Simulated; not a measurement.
# O4Fe2Tl2, PBE with spin-orbit coupling: a self-consistent calculation at fixed positions

Program: an electronic-structure code (development build), plane waves with its own PAW datasets. The cell is a known structure type with other elements put in, at an estimated volume. It was generated, and needn't be a real material.

## Input

Lengths are in Å, energies in eV and positions fractional. Keys for the starting density, mixing and convergence are left out.

```yaml
crystal:
  lattice:
    - [0.0, 3.68283599, 3.68283599]
    - [3.68283599, 0.0, 3.68283599]
    - [3.68283599, 3.68283599, 0.0]
  atoms:
    - { symbol: O, position: [0.125, 0.125, 0.125] }
    - { symbol: O, position: [0.625, 0.125, 0.125] }
    - { symbol: O, position: [0.125, 0.125, 0.625] }
    - { symbol: O, position: [0.125, 0.625, 0.125] }
    - { symbol: Fe, position: [0.0, 0.0, 0.0], spin: 4, spin_axis: [0.27395, -0.92354, 0.26837] }
    - { symbol: Fe, position: [0.25, 0.25, 0.25], spin: 4, spin_axis: [0.27395, -0.92354, 0.26837] }
    - { symbol: Tl, position: [0.5, 0.5, 0.5] }
    - { symbol: Tl, position: [0.75, 0.75, 0.75] }
kpoints:
  mp_grid: { grid: [4, 4, 4], shift: [0.0, 0.0, 0.0] }
magnetization:
  noncollinear: true
  spin_orbit: true
scf:
  occupations: { method: gaussian, width: 0.0876 }
hamiltonian:
  pseudopotentials: { kind: paw_fr }
  xc: pbe
basis:
  ecutwfc: 420
```

## Result

- Free energy: -34182.4142 eV per cell, -4272.8018 eV per atom (its zero depends on the PAW datasets)
- Energy extrapolated to zero smearing: -34182.4084 eV per cell
- Valence electrons: 82
- k-points at the start of the run: 36
- Spin: spinor wavefunctions
- Total spin moment of the cell: about (0.0, -1.2, 0.0) μB

Electrons near each atom are the smooth valence density's integral over a sphere (radii in Å: O 0.95, Fe 1.40, Tl 1.40). The spheres may overlap, only waves up to 11 Å⁻¹ are summed, and the values aren't ionic charges. The spin moments are the program's own, under a smooth weight round each atom that overlaps its neighbours', so an atom can show some of a neighbour's spin and they needn't add up to the total.

| Atom | Electrons | Spin moment (x, y, z), μB |
|---|---|---|
| O 1 | 6.04 | 0.00, -0.21, 0.00 |
| O 2 | 6.04 | 0.00, -0.21, 0.00 |
| O 3 | 6.04 | 0.00, -0.21, 0.00 |
| O 4 | 6.04 | 0.00, -0.21, 0.00 |
| Fe 5 | 20.14 | 0.00, -0.55, 0.00 |
| Fe 6 | 20.14 | 0.00, -0.55, 0.00 |
| Tl 7 | 11.29 | 0.00, 0.01, 0.00 |
| Tl 8 | 11.29 | 0.00, 0.01, 0.00 |

Long-wave Fourier components of the smooth valence density, as its integral over the cell times exp(-iG·r), in electrons:

| h k l | d, Å | Re | Im |
|---|---|---|---|
| 0 0 1 | 4.253 | 11.3 | -11.3 |
| 0 1 0 | 4.253 | 11.3 | -11.3 |
| 1 0 0 | 4.253 | 11.3 | -11.3 |
| 1 1 1 | 4.253 | 11.3 | 11.3 |
| 0 1 -1 | 2.604 | 32.4 | 0.00 |
| 1 0 -1 | 2.604 | 32.4 | 0.00 |
| 1 1 2 | 2.604 | 32.4 | 0.00 |
| 1 2 1 | 2.604 | 32.4 | 0.00 |
| 1 -1 0 | 2.604 | 32.4 | 0.00 |
| 2 1 1 | 2.604 | 32.4 | 0.00 |
| 1 2 2 | 2.221 | -0.26 | 0.26 |
| 2 1 2 | 2.221 | -0.26 | 0.26 |
| 0 1 2 | 2.221 | -0.26 | -0.26 |
| 0 2 1 | 2.221 | -0.26 | -0.26 |

This state isn't known to be the ground state.
